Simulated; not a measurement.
# Ir4, a composed functional: a self-consistent calculation at fixed positions

Program: an electronic-structure code (development build), plane waves with its own PAW datasets. The cell matches entry 4124455 of the Crystallography Open Database, at 1.006 times its volume per atom.

## Input

Lengths are in Å, energies in eV and positions fractional. Keys for the starting density, mixing and convergence are left out.

```yaml
crystal:
  lattice:
    - [2.84928752, 7.5994361, 0.0]
    - [2.84928752, -7.5994361, 0.0]
    - [0.0, 0.0, -12.93527434]
  atoms:
    - { symbol: Ir, position: [0.083, 0.917, 0.75] }
    - { symbol: Ir, position: [0.917, 0.083, 0.25] }
    - { symbol: Ir, position: [0.581, 0.419, 0.75] }
    - { symbol: Ir, position: [0.419, 0.581, 0.25] }
kpoints:
  mp_grid: { grid: [4, 4, 2], shift: [0.0, 0.0, 0.0] }
magnetization:
  spin_polarized: false
scf:
  occupations: { method: fermi_dirac }
  lower_state_search: "off"
hamiltonian:
  pseudopotentials: { kind: paw }
  xc: { exchange: { slater: 0.76, pbe: 0.24 }, correlation: vwn5 }
basis:
  ecutwfc: 420
```

## Result

- Free energy: -46980.7372 eV per cell, -11745.1843 eV per atom (its zero depends on the PAW datasets)
- Energy extrapolated to zero smearing: -46980.2202 eV per cell
- Valence electrons: 68
- k-points at the start of the run: 14
- Spin: not polarised

Electrons near each atom are the smooth valence density's integral over a sphere (radii in Å: Ir 1.40). The spheres may overlap, only waves up to 11 Å⁻¹ are summed, and the values aren't ionic charges.

| Atom | Electrons |
|---|---|
| Ir 1 | 15.31 |
| Ir 2 | 15.31 |
| Ir 3 | 15.31 |
| Ir 4 | 15.31 |

Long-wave Fourier components of the smooth valence density, as its integral over the cell times exp(-iG·r), in electrons:

| h k l | d, Å | Re | Im |
|---|---|---|---|
| 1 -1 0 | 7.599 | 31.8 | 0.00 |
| 1 -1 1 | 6.552 | 51.2 | 0.00 |
| 1 -1 -1 | 6.552 | -51.2 | 0.00 |
| 0 0 2 | 6.468 | -59.6 | 0.00 |
| 0 1 0 | 5.336 | -0.17 | 0.00 |
| 1 0 0 | 5.336 | -0.17 | 0.00 |
| 0 1 1 | 4.933 | -0.29 | 0.00 |
| 0 1 -1 | 4.933 | 0.29 | 0.00 |
| 1 0 1 | 4.933 | 0.29 | 0.00 |
| 1 0 -1 | 4.933 | -0.29 | 0.00 |
| 1 -1 2 | 4.925 | -28.0 | 0.00 |
| 1 -1 -2 | 4.925 | -28.0 | 0.00 |
| 0 1 2 | 4.116 | 0.15 | 0.00 |
| 0 1 -2 | 4.116 | 0.15 | 0.00 |

This state isn't known to be the ground state.
